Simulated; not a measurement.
# As2Na6, a composed functional: a self-consistent calculation at fixed positions

Program: an electronic-structure code (development build), plane waves with its own PAW datasets. The cell is disordered. It was generated, and needn't be a real material.

## Input

Lengths are in Å, energies in eV and positions fractional. Keys for the starting density, mixing and convergence are left out.

```yaml
crystal:
  lattice:
    - [5.360626, -0.439719, -0.233331]
    - [-0.353206, 6.226375, 1.797524]
    - [0.012519, 0.375025, 5.498454]
  atoms:
    - { symbol: As, position: [0.266274, 0.136128, 0.249759] }
    - { symbol: As, position: [0.167252, 0.578162, 0.369364] }
    - { symbol: Na, position: [0.362971, 0.179568, 0.759207] }
    - { symbol: Na, position: [0.524931, 0.721881, 0.910265] }
    - { symbol: Na, position: [0.860272, 0.192204, 0.552236] }
    - { symbol: Na, position: [0.661941, 0.608125, 0.464448] }
    - { symbol: Na, position: [0.995673, 0.532521, 0.920854] }
    - { symbol: Na, position: [0.78768, 0.059609, 0.107355] }
kpoints:
  mp_grid: { grid: [4, 3, 4], shift: [0.5, 0.0, 0.5] }
magnetization:
  spin_polarized: false
scf:
  occupations: { method: fermi_dirac }
  lower_state_search: "off"
hamiltonian:
  pseudopotentials: { kind: paw }
  xc: { exchange: { b88: 0.5, slater: 0.5 }, correlation: lda }
basis:
  ecutwfc: 420
```

## Result

- Free energy: -18576.8121 eV per cell, -2322.1015 eV per atom (its zero depends on the PAW datasets)
- Energy extrapolated to zero smearing: -18576.7744 eV per cell
- Valence electrons: 84
- k-points at the start of the run: 24
- Spin: not polarised

Electrons near each atom are the smooth valence density's integral over a sphere (radii in Å: As 1.40, Na 1.40). The spheres may overlap, only waves up to 11 Å⁻¹ are summed, and the values aren't ionic charges.

| Atom | Electrons |
|---|---|
| As 1 | 13.91 |
| As 2 | 13.99 |
| Na 3 | 8.43 |
| Na 4 | 8.34 |
| Na 5 | 8.44 |
| Na 6 | 8.43 |
| Na 7 | 8.39 |
| Na 8 | 8.43 |

Long-wave Fourier components of the smooth valence density, as the integral over the cell of the density times exp(-iG·r), in electrons:

| h k l | d, Å | Re | Im |
|---|---|---|---|
| 0 1 0 | 6.043 | -4.82 | -7.02 |
| 1 0 0 | 5.327 | 2.92 | -8.59 |
| 0 0 1 | 5.180 | -3.84 | -10.9 |
| 0 1 1 | 4.822 | 7.56 | -0.26 |
| 1 -1 0 | 4.299 | -1.47 | 7.56 |
| 1 -1 -1 | 3.781 | -2.97 | 3.58 |
| 1 1 0 | 3.749 | -13.7 | -2.61 |
| 1 0 1 | 3.719 | -13.2 | -4.93 |
| 1 0 -1 | 3.708 | 6.85 | 8.63 |
| 0 1 -1 | 3.404 | 8.79 | 6.07 |
| 1 1 1 | 3.399 | -2.66 | 0.24 |
| 0 2 1 | 3.108 | -8.78 | -4.12 |
| 0 2 0 | 3.021 | 1.26 | -44.2 |
| 1 -1 1 | 2.978 | 0.16 | 0.07 |

This state isn't known to be the ground state.
